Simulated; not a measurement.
# Ge2HoP2, a composed functional: a self-consistent calculation at fixed positions

Program: an electronic-structure code (development build), plane waves with its own PAW datasets. The cell is a known structure type with other elements put in, at an estimated volume. It was generated, and needn't be a real material.

## Input

Lengths are in Å, energies in eV and positions fractional. Keys for the starting density, mixing and convergence are left out.

```yaml
crystal:
  lattice:
    - [0.0, 4.341142, 0.0]
    - [4.341142, 0.0, 0.0]
    - [2.170571, 2.170571, -5.064666]
  atoms:
    - { symbol: Ge, position: [0.375, 0.375, 0.25] }
    - { symbol: Ge, position: [0.625, 0.625, 0.75] }
    - { symbol: Ho, position: [0.0, 0.0, 0.0] }
    - { symbol: P, position: [0.75, 0.25, 0.5] }
    - { symbol: P, position: [0.25, 0.75, 0.5] }
kpoints:
  mp_grid: { grid: [5, 5, 4], shift: [0.0, 0.0, 0.0] }
magnetization:
  spin_polarized: false
scf:
  occupations: { method: fermi_dirac, width: 0.0473 }
  lower_state_search: standard
hamiltonian:
  pseudopotentials: { kind: paw }
  xc: { exchange: r2scan, correlation: pbe }
basis:
  ecutwfc: 500
```

## Result

- Free energy: -21448.5421 eV per cell, -4289.7084 eV per atom (its zero depends on the PAW datasets)
- Energy extrapolated to zero smearing: -21448.4669 eV per cell
- Valence electrons: 59
- k-points at the start of the run: 33
- Spin: not polarised

Electrons near each atom are the smooth valence density's integral over a sphere (radii in Å: Ge 1.40, Ho 1.40, P 1.39). The spheres may overlap, only waves up to 11 Å⁻¹ are summed, and the values aren't ionic charges.

| Atom | Electrons |
|---|---|
| Ge 1 | 13.12 |
| Ge 2 | 13.12 |
| Ho 3 | 18.85 |
| P 4 | 4.60 |
| P 5 | 4.60 |

Long-wave Fourier components of the smooth valence density, as its integral over the cell times exp(-iG·r), in electrons:

| h k l | d, Å | Re | Im |
|---|---|---|---|
| 0 0 1 | 5.065 | 10.4 | 0.00 |
| 0 1 0 | 3.990 | 0.17 | 0.00 |
| 0 1 1 | 3.990 | 0.17 | 0.00 |
| 1 0 0 | 3.990 | 0.17 | 0.00 |
| 1 0 1 | 3.990 | 0.17 | 0.00 |
| 1 1 1 | 3.070 | 29.6 | 0.00 |
| 1 -1 0 | 3.070 | 29.6 | 0.00 |
| 0 1 2 | 2.665 | 25.1 | 0.00 |
| 0 1 -1 | 2.665 | 25.1 | 0.00 |
| 1 0 2 | 2.665 | 25.1 | 0.00 |
| 1 0 -1 | 2.665 | 25.1 | 0.00 |
| 1 1 0 | 2.625 | 14.8 | 0.00 |
| 1 1 2 | 2.625 | 14.8 | 0.00 |
| 1 -1 1 | 2.625 | 14.8 | 0.00 |

This state isn't known to be the ground state.
